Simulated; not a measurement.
# OH2, a composed functional: a self-consistent calculation at fixed positions

Program: an electronic-structure code (development build), plane waves with its own PAW datasets. The system is an isolated atom, molecule or cluster in a periodic box.

## Input

Lengths are in Å, energies in eV and positions fractional. Keys for the starting density, mixing and convergence are left out.

```yaml
crystal:
  lattice:
    - [9.917377, 0.0, 0.0]
    - [0.0, 9.289849, 0.0]
    - [0.0, 0.0, 9.469503]
  atoms:
    - { symbol: O, position: [0.499098549, 0.52811882, 0.457614577] }
    - { symbol: H, position: [0.436948436, 0.466464269, 0.459703196] }
    - { symbol: H, position: [0.563051564, 0.533535731, 0.542385423] }
kpoints:
  mp_grid: { grid: [1, 1, 1], shift: [0.0, 0.0, 0.0] }
magnetization:
  spin_polarized: false
scf:
  occupations: { method: fixed }
  lower_state_search: "off"
hamiltonian:
  pseudopotentials: { kind: paw }
  xc:
    exchange: { pbe: { weight: 1.0, kappa: 0.612, mu: 0.2798 } }
    correlation: lyp
basis:
  ecutwfc: 420
```

## Result

- Free energy: -602.0611 eV per cell, -200.6870 eV per atom (its zero depends on the PAW datasets)
- Valence electrons: 8
- k-points at the start of the run: 1
- Spin: not polarised

Electrons near each atom are the smooth valence density's integral over a sphere (radii in Å: O 0.95, H 0.66). The spheres may overlap, only waves up to 11 Å⁻¹ are summed, and the values aren't ionic charges.

| Atom | Electrons |
|---|---|
| O 1 | 6.02 |
| H 2 | 1.44 |
| H 3 | 0.90 |

Long-wave Fourier components of the smooth valence density, as its integral over the cell times exp(-iG·r), in electrons:

| h k l | d, Å | Re | Im |
|---|---|---|---|
| 1 0 0 | 9.917 | -7.62 | -0.03 |
| 0 0 1 | 9.470 | -7.41 | -1.68 |
| 0 1 0 | 9.290 | -7.53 | 1.13 |
| 1 0 1 | 6.849 | 6.97 | 1.66 |
| 1 0 -1 | 6.849 | 7.16 | -1.58 |
| 1 1 0 | 6.780 | 7.13 | -1.06 |
| 1 -1 0 | 6.780 | 7.23 | 1.11 |
| 0 1 1 | 6.631 | 7.21 | 0.54 |
| 0 1 -1 | 6.631 | 6.76 | -2.63 |
| 1 1 1 | 5.513 | -6.75 | -0.56 |
| 1 1 -1 | 5.513 | -6.48 | 2.50 |
| 1 -1 1 | 5.513 | -6.41 | -2.56 |
| 1 -1 -1 | 5.513 | -7.02 | 0.49 |
| 2 0 0 | 4.959 | 6.62 | 0.06 |

This state isn't known to be the ground state.
